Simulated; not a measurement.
# CaAu2Ge2Al2Ag2Te4, PBE: a self-consistent calculation at fixed positions

Program: an electronic-structure code (development build), plane waves with its own PAW datasets. The cell is a stack of two films. It was generated, and needn't be a real material.

## Input

Lengths are in Å, energies in eV and positions fractional. Keys for the starting density, mixing and convergence are left out.

```yaml
crystal:
  lattice:
    - [6.124684, -0.000399, 0.089376]
    - [0.00039, -6.283629, -0.059332]
    - [0.127631, 0.086567, 9.155738]
  atoms:
    - { symbol: Ca, position: [0.866983, 0.88191, 0.154117] }
    - { symbol: Au, position: [0.612994, 0.365623, 0.145595] }
    - { symbol: Au, position: [0.064404, 0.356441, 0.13855] }
    - { symbol: Ge, position: [0.296947, 0.038068, 0.222004] }
    - { symbol: Ge, position: [0.354588, 0.672405, 0.087597] }
    - { symbol: Al, position: [0.073223, 0.989735, 0.362847] }
    - { symbol: Al, position: [0.508877, 0.016895, 0.705969] }
    - { symbol: Ag, position: [0.556249, 0.513505, 0.386496] }
    - { symbol: Ag, position: [0.038291, 0.481164, 0.738016] }
    - { symbol: Te, position: [0.281881, 0.234013, 0.878557] }
    - { symbol: Te, position: [0.84327, 0.230737, 0.547969] }
    - { symbol: Te, position: [0.803676, 0.716108, 0.881884] }
    - { symbol: Te, position: [0.290012, 0.80107, 0.533548] }
kpoints:
  mp_grid: { grid: [3, 3, 2], shift: [0.0, 0.5, 0.5] }
magnetization:
  spin_polarized: false
scf:
  occupations: { method: fermi_dirac }
  lower_state_search: "off"
hamiltonian:
  pseudopotentials: { kind: paw }
  xc: pbe
basis:
  ecutwfc: 420
```

## Result

- Free energy: -80875.9460 eV per cell, -6221.2266 eV per atom (its zero depends on the PAW datasets)
- Energy extrapolated to zero smearing: -80875.8544 eV per cell
- Valence electrons: 184
- k-points at the start of the run: 9
- Spin: not polarised

Electrons near each atom are the smooth valence density's integral over a sphere (radii in Å: Ca 1.40, Au 1.40, Ge 1.40, Al 1.40, Ag 1.40, Te 1.40). The spheres may overlap, only waves up to 11 Å⁻¹ are summed, and the values aren't ionic charges.

| Atom | Electrons |
|---|---|
| Ca 1 | 8.65 |
| Au 2 | 17.92 |
| Au 3 | 17.87 |
| Ge 4 | 13.30 |
| Ge 5 | 12.74 |
| Al 6 | 3.10 |
| Al 7 | 2.07 |
| Ag 8 | 18.12 |
| Ag 9 | 18.31 |
| Te 10 | 14.22 |
| Te 11 | 14.16 |
| Te 12 | 14.23 |
| Te 13 | 14.30 |

Long-wave Fourier components of the smooth valence density, as its integral over the cell times exp(-iG·r), in electrons:

| h k l | d, Å | Re | Im |
|---|---|---|---|
| 0 0 1 | 9.152 | 17.0 | -20.9 |
| 0 1 0 | 6.283 | -34.6 | -13.6 |
| 1 0 0 | 6.123 | 3.42 | -12.7 |
| 0 1 -1 | 5.226 | 0.31 | -2.19 |
| 1 0 1 | 5.157 | 4.25 | 20.8 |
| 0 1 1 | 5.135 | -14.2 | -6.59 |
| 1 0 -1 | 5.023 | 6.98 | -33.1 |
| 0 0 2 | 4.576 | -6.49 | -24.3 |
| 1 1 0 | 4.386 | 2.75 | -24.1 |
| 1 -1 0 | 4.384 | -0.83 | -3.41 |
| 1 -1 1 | 4.006 | 12.6 | -18.9 |
| 1 1 1 | 3.966 | -50.5 | -22.4 |
| 1 1 -1 | 3.944 | -22.7 | 52.6 |
| 1 -1 -1 | 3.903 | 31.7 | 12.4 |

This state isn't known to be the ground state.
